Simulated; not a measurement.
# S5In2Zn2, r2SCAN: a self-consistent calculation at fixed positions

Program: an electronic-structure code (development build), plane waves with its own PAW datasets. The cell is a slab in vacuum. It was generated, and needn't be a real material.

## Input

Lengths are in Å, energies in eV and positions fractional. Keys for the starting density, mixing and convergence are left out.

```yaml
crystal:
  lattice:
    - [3.748562, 0.0, 0.0]
    - [-0.141199, 15.197309, 0.0]
    - [0.0, 0.0, 19.47813876]
  atoms:
    - { symbol: S, position: [0.79188, 0.825713, 0.49183236] }
    - { symbol: S, position: [0.823925, 0.419933, 0.53382627] }
    - { symbol: S, position: [0.798238, 0.235873, 0.43638666] }
    - { symbol: S, position: [0.311065, 0.026388, 0.52472582] }
    - { symbol: S, position: [0.291965, 0.629018, 0.56361334] }
    - { symbol: In, position: [0.34355, 0.327869, 0.48973258] }
    - { symbol: In, position: [0.325533, 0.779376, 0.54167823] }
    - { symbol: Zn, position: [0.836277, 0.0737, 0.45485196] }
    - { symbol: Zn, position: [0.782925, 0.572927, 0.52662701] }
kpoints:
  mp_grid: { grid: [5, 2, 1], shift: [0.5, 0.5, 0.0] }
magnetization:
  spin_polarized: false
scf:
  occupations: { method: fermi_dirac, width: 0.0103 }
  lower_state_search: "off"
hamiltonian:
  pseudopotentials: { kind: paw }
  xc: r2scan
efield:
  axis: 3
  dipole_correction: true
  amplitude: 0.024
basis:
  ecutwfc: 500
```

## Result

- Free energy: -22405.4846 eV per cell, -2489.4983 eV per atom (its zero depends on the PAW datasets)
- Energy extrapolated to zero smearing: -22405.4846 eV per cell
- Valence electrons: 80
- k-points at the start of the run: 5
- Spin: not polarised

Electrons near each atom are the smooth valence density's integral over a sphere (radii in Å: S 1.32, In 1.40, Zn 1.40). The spheres may overlap, only waves up to 11 Å⁻¹ are summed, and the values aren't ionic charges.

| Atom | Electrons |
|---|---|
| S 1 | 5.56 |
| S 2 | 5.38 |
| S 3 | 5.28 |
| S 4 | 5.17 |
| S 5 | 5.58 |
| In 6 | 11.41 |
| In 7 | 11.85 |
| Zn 8 | 11.03 |
| Zn 9 | 11.50 |

Long-wave Fourier components of the smooth valence density, as its integral over the cell times exp(-iG·r), in electrons:

| h k l | d, Å | Re | Im |
|---|---|---|---|
| 0 0 1 | 19.478 | -76.5 | 2.99 |
| 0 1 0 | 15.197 | -3.62 | 0.89 |
| 0 1 1 | 11.982 | -5.40 | -6.57 |
| 0 1 -1 | 11.982 | 12.5 | 4.86 |
| 0 0 2 | 9.739 | 66.8 | -5.56 |
| 0 1 2 | 8.200 | 12.8 | 11.2 |
| 0 1 -2 | 8.200 | -19.7 | -9.75 |
| 0 2 0 | 7.599 | -4.37 | -3.14 |
| 0 2 1 | 7.079 | 3.82 | 3.05 |
| 0 2 -1 | 7.079 | 4.02 | 1.87 |
| 0 0 3 | 6.493 | -53.1 | 7.41 |
| 0 2 2 | 5.991 | -2.42 | -1.48 |
| 0 2 -2 | 5.991 | -3.05 | 0.23 |
| 0 1 3 | 5.971 | -17.3 | -14.1 |

This state isn't known to be the ground state.
